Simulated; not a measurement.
# Bi2O4BrEr, revPBE: a self-consistent calculation at fixed positions

Program: an electronic-structure code (development build), plane waves with its own PAW datasets. The cell is strained, with displaced atoms. It was generated, and needn't be a real material.

## Input

Lengths are in Å, energies in eV and positions fractional. Keys for the starting density, mixing and convergence are left out.

```yaml
crystal:
  lattice:
    - [3.740074, 0.001587, -0.085664]
    - [0.001587, 3.835471, 0.009928]
    - [-0.202897, 0.023514, 9.019592]
  atoms:
    - { symbol: Bi, position: [0.431896, 0.510083, 0.740455] }
    - { symbol: Bi, position: [0.476562, 0.541134, 0.277906] }
    - { symbol: O, position: [0.516072, 0.047541, 0.844265] }
    - { symbol: O, position: [0.991891, 0.449153, 0.854426] }
    - { symbol: O, position: [0.514865, 0.039959, 0.133075] }
    - { symbol: O, position: [0.031249, 0.559026, 0.189156] }
    - { symbol: Br, position: [0.99969, 0.0218, 0.485024] }
    - { symbol: Er, position: [0.032181, 0.026862, 0.020061] }
kpoints:
  mp_grid: { grid: [5, 5, 2], shift: [0.0, 0.5, 0.5] }
magnetization:
  spin_polarized: false
scf:
  occupations: { method: fermi_dirac, width: 0.0988 }
  lower_state_search: "off"
hamiltonian:
  pseudopotentials: { kind: paw }
  xc: revpbe
basis:
  ecutwfc: 420
```

## Result

- Free energy: -41973.0298 eV per cell, -5246.6287 eV per atom (its zero depends on the PAW datasets)
- Energy extrapolated to zero smearing: -41972.7457 eV per cell
- Valence electrons: 83
- k-points at the start of the run: 25
- Spin: not polarised

Electrons near each atom are the smooth valence density's integral over a sphere (radii in Å: Bi 1.40, O 0.95, Br 1.40, Er 1.40). The spheres may overlap, only waves up to 11 Å⁻¹ are summed, and the values aren't ionic charges.

| Atom | Electrons |
|---|---|
| Bi 1 | 13.05 |
| Bi 2 | 13.20 |
| O 3 | 5.75 |
| O 4 | 5.78 |
| O 5 | 5.78 |
| O 6 | 5.92 |
| Br 7 | 6.13 |
| Er 8 | 20.26 |

Long-wave Fourier components of the smooth valence density, as its integral over the cell times exp(-iG·r), in electrons:

| h k l | d, Å | Re | Im |
|---|---|---|---|
| 0 0 1 | 9.012 | 23.9 | -3.27 |
| 0 0 2 | 4.506 | -6.73 | 0.01 |
| 0 1 0 | 3.835 | 1.67 | -2.77 |
| 1 0 0 | 3.737 | 1.95 | -8.30 |
| 0 1 1 | 3.536 | 19.9 | -6.34 |
| 0 1 -1 | 3.522 | 10.9 | -2.77 |
| 1 0 -1 | 3.509 | 11.8 | 0.41 |
| 1 0 1 | 3.398 | 13.5 | -5.06 |
| 0 0 3 | 3.004 | -0.23 | -5.28 |
| 1 0 -2 | 2.943 | 29.9 | 4.86 |
| 0 1 2 | 2.928 | 34.4 | -11.4 |
| 0 1 -2 | 2.913 | 31.3 | 0.93 |
| 1 0 2 | 2.815 | 25.4 | -1.44 |
| 1 1 0 | 2.678 | 12.8 | 0.25 |

This state isn't known to be the ground state.
